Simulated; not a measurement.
# Ru8, PBE: a self-consistent calculation at fixed positions

Program: an electronic-structure code (development build), plane waves with its own PAW datasets. The cell is a known structure type with other elements put in, then strained and with its atoms displaced. It was generated, and needn't be a real material.

## Input

Lengths are in Å, energies in eV and positions fractional. Keys for the starting density, mixing and convergence are left out.

```yaml
crystal:
  lattice:
    - [4.214497, 0.008211, 0.020939]
    - [-2.100138, 3.686194, -0.043872]
    - [0.037878, -0.069772, 7.722637]
  atoms:
    - { symbol: Ru, position: [0.332438, 0.661118, 0.572563] }
    - { symbol: Ru, position: [0.652226, 0.312385, 0.075286] }
    - { symbol: Ru, position: [0.345224, 0.676238, 0.921766] }
    - { symbol: Ru, position: [0.662396, 0.317285, 0.424823] }
    - { symbol: Ru, position: [0.000636, 0.009903, 0.247383] }
    - { symbol: Ru, position: [0.019021, 0.01367, 0.745878] }
    - { symbol: Ru, position: [0.341518, 0.663557, 0.251548] }
    - { symbol: Ru, position: [0.671141, 0.332437, 0.744036] }
kpoints:
  mp_grid: { grid: [5, 5, 3], shift: [0.5, 0.5, 0.5] }
magnetization:
  spin_polarized: false
scf:
  occupations: { method: fermi_dirac }
  lower_state_search: "off"
hamiltonian:
  pseudopotentials: { kind: paw }
  xc: pbe
basis:
  ecutwfc: 420
```

## Result

- Free energy: -47024.7998 eV per cell, -5878.1000 eV per atom (its zero depends on the PAW datasets)
- Energy extrapolated to zero smearing: -47024.6100 eV per cell
- Valence electrons: 128
- k-points at the start of the run: 38
- Spin: not polarised

Electrons near each atom are the smooth valence density's integral over a sphere (radii in Å: Ru 1.40). The spheres may overlap, only waves up to 11 Å⁻¹ are summed, and the values aren't ionic charges.

| Atom | Electrons |
|---|---|
| Ru 1 | 15.26 |
| Ru 2 | 15.20 |
| Ru 3 | 15.19 |
| Ru 4 | 15.26 |
| Ru 5 | 15.34 |
| Ru 6 | 15.34 |
| Ru 7 | 15.60 |
| Ru 8 | 15.61 |

Long-wave Fourier components of the smooth valence density, as its integral over the cell times exp(-iG·r), in electrons:

| h k l | d, Å | Re | Im |
|---|---|---|---|
| 0 0 1 | 7.721 | -1.07 | 0.01 |
| 0 0 2 | 3.861 | -19.2 | -1.15 |
| 0 1 0 | 3.690 | -8.82 | -2.88 |
| 1 0 0 | 3.666 | -13.3 | -1.23 |
| 1 -1 0 | 3.653 | -11.5 | 1.77 |
| 0 1 -1 | 3.353 | 0.10 | 1.12 |
| 1 -1 1 | 3.325 | 3.27 | -0.43 |
| 1 0 -1 | 3.312 | -0.20 | -0.84 |
| 1 0 1 | 3.311 | -1.59 | 0.80 |
| 0 1 1 | 3.306 | 2.44 | -0.23 |
| 1 -1 -1 | 3.280 | -2.48 | 0.18 |
| 0 1 -2 | 2.692 | -15.9 | 1.15 |
| 1 -1 2 | 2.677 | -20.2 | -1.20 |
| 1 0 -2 | 2.659 | -19.4 | 1.41 |

This state isn't known to be the ground state.
